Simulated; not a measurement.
# CInMn3, r2SCAN: a self-consistent calculation at fixed positions

Program: an electronic-structure code (development build), plane waves with its own PAW datasets. The cell matches entry 1540207 of the Crystallography Open Database, at 0.986 times its volume per atom.

## Input

Lengths are in Å, energies in eV and positions fractional. Keys for the starting density, mixing and convergence are left out.

```yaml
crystal:
  lattice:
    - [3.97362613, 0.0, 0.0]
    - [0.0, 3.97362613, 0.0]
    - [0.0, 0.0, 3.97362613]
  atoms:
    - { symbol: C, position: [0.0, 0.0, 0.0] }
    - { symbol: In, position: [0.5, 0.5, 0.5] }
    - { symbol: Mn, position: [0.0, 0.5, 0.5] }
    - { symbol: Mn, position: [0.5, 0.0, 0.5] }
    - { symbol: Mn, position: [0.5, 0.5, 0.0] }
kpoints:
  mp_grid: { grid: [5, 5, 5], shift: [0.5, 0.5, 0.5] }
magnetization:
  spin_polarized: false
scf:
  occupations: { method: fermi_dirac }
  lower_state_search: "off"
hamiltonian:
  pseudopotentials: { kind: paw }
  xc: r2scan
basis:
  ecutwfc: 500
```

## Result

- Free energy: -17548.5394 eV per cell, -3509.7079 eV per atom (its zero depends on the PAW datasets)
- Energy extrapolated to zero smearing: -17548.3687 eV per cell
- Valence electrons: 62
- k-points at the start of the run: 10
- Spin: not polarised

Electrons near each atom are the smooth valence density's integral over a sphere (radii in Å: C 1.06, In 1.40, Mn 1.40). The spheres may overlap, only waves up to 11 Å⁻¹ are summed, and the values aren't ionic charges.

| Atom | Electrons |
|---|---|
| C 1 | 3.08 |
| In 2 | 14.87 |
| Mn 3 | 15.65 |
| Mn 4 | 15.65 |
| Mn 5 | 15.65 |

Long-wave Fourier components of the smooth valence density, as its integral over the cell times exp(-iG·r), in electrons:

| h k l | d, Å | Re | Im |
|---|---|---|---|
| 0 0 1 | 3.974 | -18.5 | 0.00 |
| 0 1 0 | 3.974 | -18.5 | 0.00 |
| 1 0 0 | 3.974 | -18.5 | 0.00 |
| 0 1 1 | 2.810 | -0.81 | 0.00 |
| 0 1 -1 | 2.810 | -0.81 | 0.00 |
| 1 0 1 | 2.810 | -0.81 | 0.00 |
| 1 0 -1 | 2.810 | -0.81 | 0.00 |
| 1 1 0 | 2.810 | -0.81 | 0.00 |
| 1 -1 0 | 2.810 | -0.81 | 0.00 |
| 1 1 1 | 2.294 | 21.5 | 0.00 |
| 1 1 -1 | 2.294 | 21.5 | 0.00 |
| 1 -1 1 | 2.294 | 21.5 | 0.00 |
| 1 -1 -1 | 2.294 | 21.5 | 0.00 |
| 0 0 2 | 1.987 | 28.1 | 0.00 |

This state isn't known to be the ground state.
